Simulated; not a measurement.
# Ta4Te4S4Si, r2SCAN: a self-consistent calculation at fixed positions

Program: an electronic-structure code (development build), plane waves with its own PAW datasets. The cell is a known structure type with other elements put in, then strained and with its atoms displaced. It was generated, and needn't be a real material.

## Input

Lengths are in Å, energies in eV and positions fractional. Keys for the starting density, mixing and convergence are left out.

```yaml
crystal:
  lattice:
    - [0.044106, 5.16484, 5.111947]
    - [5.188054, 0.00077, 5.155283]
    - [5.109654, 5.129775, 0.07917]
  atoms:
    - { symbol: Ta, position: [0.597911, 0.593161, 0.606162] }
    - { symbol: Ta, position: [0.208465, 0.586794, 0.589434] }
    - { symbol: Ta, position: [0.603947, 0.594984, 0.197369] }
    - { symbol: Ta, position: [0.595267, 0.217535, 0.574969] }
    - { symbol: Te, position: [0.847249, 0.880039, 0.862498] }
    - { symbol: Te, position: [0.385372, 0.882628, 0.870186] }
    - { symbol: Te, position: [0.86992, 0.871736, 0.399085] }
    - { symbol: Te, position: [0.859412, 0.425048, 0.871423] }
    - { symbol: S, position: [0.363774, 0.362542, 0.360236] }
    - { symbol: S, position: [0.907135, 0.361137, 0.368242] }
    - { symbol: S, position: [0.36287, 0.357043, 0.905388] }
    - { symbol: S, position: [0.357663, 0.892718, 0.383564] }
    - { symbol: Si, position: [0.994481, 0.996127, 0.008933] }
kpoints:
  mp_grid: { grid: [3, 3, 3], shift: [0.0, 0.0, 0.0] }
magnetization:
  spin_polarized: false
scf:
  occupations: { method: cold, width: 0.2505 }
  lower_state_search: "off"
hamiltonian:
  pseudopotentials: { kind: paw }
  xc: r2scan
basis:
  ecutwfc: 500
```

## Result

- Free energy: -72025.2575 eV per cell, -5540.4044 eV per atom (its zero depends on the PAW datasets)
- Energy extrapolated to zero smearing: -72025.2379 eV per cell
- Valence electrons: 144
- k-points at the start of the run: 14
- Spin: not polarised

Electrons near each atom are the smooth valence density's integral over a sphere (radii in Å: Ta 1.40, Te 1.40, S 1.32, Si 1.40). The spheres may overlap, only waves up to 11 Å⁻¹ are summed, and the values aren't ionic charges.

| Atom | Electrons |
|---|---|
| Ta 1 | 11.40 |
| Ta 2 | 11.58 |
| Ta 3 | 11.58 |
| Ta 4 | 11.63 |
| Te 5 | 14.41 |
| Te 6 | 14.47 |
| Te 7 | 14.52 |
| Te 8 | 14.48 |
| S 9 | 5.58 |
| S 10 | 5.51 |
| S 11 | 5.47 |
| S 12 | 5.51 |
| Si 13 | 3.87 |

Long-wave Fourier components of the smooth valence density, as its integral over the cell times exp(-iG·r), in electrons:

| h k l | d, Å | Re | Im |
|---|---|---|---|
| 1 1 1 | 5.963 | -11.0 | -27.0 |
| 0 1 0 | 5.961 | -10.2 | 21.0 |
| 1 0 0 | 5.894 | -10.3 | 22.5 |
| 0 0 1 | 5.840 | -10.0 | 20.9 |
| 1 0 1 | 5.147 | 7.41 | 0.32 |
| 0 1 1 | 5.126 | 7.23 | 1.48 |
| 1 1 0 | 5.093 | 7.18 | 0.33 |
| 1 2 1 | 3.657 | 6.66 | 2.71 |
| 1 -1 0 | 3.644 | 6.96 | -2.50 |
| 2 1 1 | 3.633 | 5.73 | -3.61 |
| 1 1 2 | 3.619 | 4.90 | -0.90 |
| 0 1 -1 | 3.607 | 6.93 | 1.35 |
| 1 0 -1 | 3.570 | 5.19 | 1.83 |
| 0 2 1 | 3.115 | 0.16 | 21.1 |

This state isn't known to be the ground state.
